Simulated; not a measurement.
# V2I2Cl6N2, PBE: a self-consistent calculation at fixed positions

Program: an electronic-structure code (development build), plane waves with its own PAW datasets. The cell is disordered. It was generated, and needn't be a real material.

## Input

Lengths are in Å, energies in eV and positions fractional. Keys for the starting density, mixing and convergence are left out.

```yaml
crystal:
  lattice:
    - [7.010082, -0.213031, -0.608304]
    - [-0.371155, 6.7939, -0.23836]
    - [1.329503, -0.687039, 7.16664]
  atoms:
    - { symbol: V, position: [0.034792, 0.580634, 0.82397] }
    - { symbol: V, position: [0.625334, 0.83741, 0.71671] }
    - { symbol: I, position: [0.588483, 0.078986, 0.212008] }
    - { symbol: I, position: [0.468725, 0.418957, 0.945211] }
    - { symbol: Cl, position: [0.221963, 0.014115, 0.987135] }
    - { symbol: Cl, position: [0.840303, 0.493099, 0.235326] }
    - { symbol: Cl, position: [0.971876, 0.941108, 0.324791] }
    - { symbol: Cl, position: [0.142658, 0.340559, 0.40862] }
    - { symbol: Cl, position: [0.742844, 0.275605, 0.588922] }
    - { symbol: Cl, position: [0.300508, 0.711539, 0.287197] }
    - { symbol: "N", position: [0.505427, 0.479324, 0.440748] }
    - { symbol: "N", position: [0.02672, 0.083081, 0.683242] }
kpoints:
  mp_grid: { grid: [3, 3, 3], shift: [0.5, 0.0, 0.0] }
magnetization:
  spin_polarized: false
scf:
  occupations: { method: fermi_dirac }
  lower_state_search: "off"
hamiltonian:
  pseudopotentials: { kind: paw }
  xc: pbe
basis:
  ecutwfc: 420
```

## Result

- Free energy: -28074.9495 eV per cell, -2339.5791 eV per atom (its zero depends on the PAW datasets)
- Energy extrapolated to zero smearing: -28074.4316 eV per cell
- Valence electrons: 112
- k-points at the start of the run: 14
- Spin: not polarised

Electrons near each atom are the smooth valence density's integral over a sphere (radii in Å: V 1.40, I 1.40, Cl 1.28, N 1.02). The spheres may overlap, only waves up to 11 Å⁻¹ are summed, and the values aren't ionic charges.

| Atom | Electrons |
|---|---|
| V 1 | 11.23 |
| V 2 | 11.24 |
| I 3 | 14.82 |
| I 4 | 14.89 |
| Cl 5 | 6.01 |
| Cl 6 | 6.00 |
| Cl 7 | 5.96 |
| Cl 8 | 5.94 |
| Cl 9 | 6.00 |
| Cl 10 | 5.96 |
| N 11 | 4.07 |
| N 12 | 4.07 |

Long-wave Fourier components of the smooth valence density, as its integral over the cell times exp(-iG·r), in electrons:

| h k l | d, Å | Re | Im |
|---|---|---|---|
| 0 0 1 | 7.223 | 6.59 | -2.81 |
| 1 0 0 | 6.988 | -12.5 | 5.76 |
| 0 1 0 | 6.727 | -4.59 | -5.93 |
| 0 1 -1 | 5.279 | 3.45 | 9.88 |
| 1 0 1 | 5.262 | -11.8 | -2.39 |
| 1 -1 0 | 5.022 | -4.29 | 0.70 |
| 1 0 -1 | 4.813 | -9.37 | -14.3 |
| 1 1 0 | 4.688 | 0.87 | 13.7 |
| 0 1 1 | 4.630 | -13.3 | -9.86 |
| 1 -1 1 | 4.476 | -4.16 | -3.48 |
| 1 1 -1 | 3.990 | -6.11 | 14.6 |
| 1 1 1 | 3.877 | 3.23 | 2.88 |
| 1 -1 -1 | 3.842 | 5.81 | -25.0 |
| 0 0 2 | 3.611 | -17.7 | 10.8 |

This state isn't known to be the ground state.
